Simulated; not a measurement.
# BaAg2S2, LC-ωPBE: a self-consistent calculation at fixed positions

Program: an electronic-structure code (development build), plane waves with its own PAW datasets. The cell is strained, with displaced atoms. It was generated, and needn't be a real material.

## Input

Lengths are in Å, energies in eV and positions fractional. Keys for the starting density, mixing and convergence are left out.

```yaml
crystal:
  lattice:
    - [4.290375, 0.01276, -0.143046]
    - [-2.134137, 3.843597, 0.014458]
    - [-0.234627, -0.10808, 7.027248]
  atoms:
    - { symbol: Ba, position: [0.989303, 0.981237, 0.008304] }
    - { symbol: Ag, position: [0.340717, 0.684388, 0.629074] }
    - { symbol: Ag, position: [0.660848, 0.336201, 0.383448] }
    - { symbol: S, position: [0.330229, 0.678348, 0.262745] }
    - { symbol: S, position: [0.685751, 0.365534, 0.746871] }
kpoints:
  mp_grid: { grid: [3, 3, 2], shift: [0, 0, 0] }
magnetization:
  spin_polarized: false
scf:
  occupations: { method: fermi_dirac }
hamiltonian:
  pseudopotentials: { kind: paw }
  xc: lc_wpbe
basis:
  ecutwfc: 420
```

## Result

The hybrid ran on the mesh above. Its free energy and density were then corrected to a 5×5×3 mesh, by adding the change that a PBE run showed between the two meshes.

- Free energy: -22936.7762 eV per cell, -4587.3552 eV per atom (its zero depends on the PAW datasets)
- Valence electrons: 60
- k-points at the start of the run: 10
- Spin: not polarised

Electrons near each atom are the smooth valence density's integral over a sphere (radii in Å: Ba 1.40, Ag 1.40, S 1.32). The spheres may overlap, only waves up to 11 Å⁻¹ are summed, and the values aren't ionic charges.

| Atom | Electrons |
|---|---|
| Ba 1 | 7.37 |
| Ag 2 | 18.04 |
| Ag 3 | 18.04 |
| S 4 | 5.42 |
| S 5 | 5.43 |

Long-wave Fourier components of the smooth valence density, as the integral over the cell of the density times exp(-iG·r), in electrons:

| h k l | d, Å | Re | Im |
|---|---|---|---|
| 0 0 1 | 7.013 | -17.7 | 0.59 |
| 0 1 0 | 3.849 | -12.6 | 2.04 |
| 1 0 0 | 3.750 | -13.9 | 0.56 |
| 1 -1 0 | 3.736 | -13.4 | -1.43 |
| 0 0 2 | 3.507 | -1.63 | -0.11 |
| 0 1 -1 | 3.417 | 25.0 | 0.64 |
| 1 0 -1 | 3.412 | 4.56 | 0.19 |
| 1 -1 -1 | 3.358 | 24.9 | 1.97 |
| 0 1 1 | 3.332 | 1.52 | 0.18 |
| 1 -1 1 | 3.239 | 2.77 | -0.21 |
| 1 0 1 | 3.211 | 24.4 | -0.66 |
| 1 0 -2 | 2.660 | 23.3 | 1.88 |
| 0 1 -2 | 2.631 | -15.5 | 0.08 |
| 1 -1 -2 | 2.614 | -14.9 | -2.26 |

This state isn't known to be the ground state.
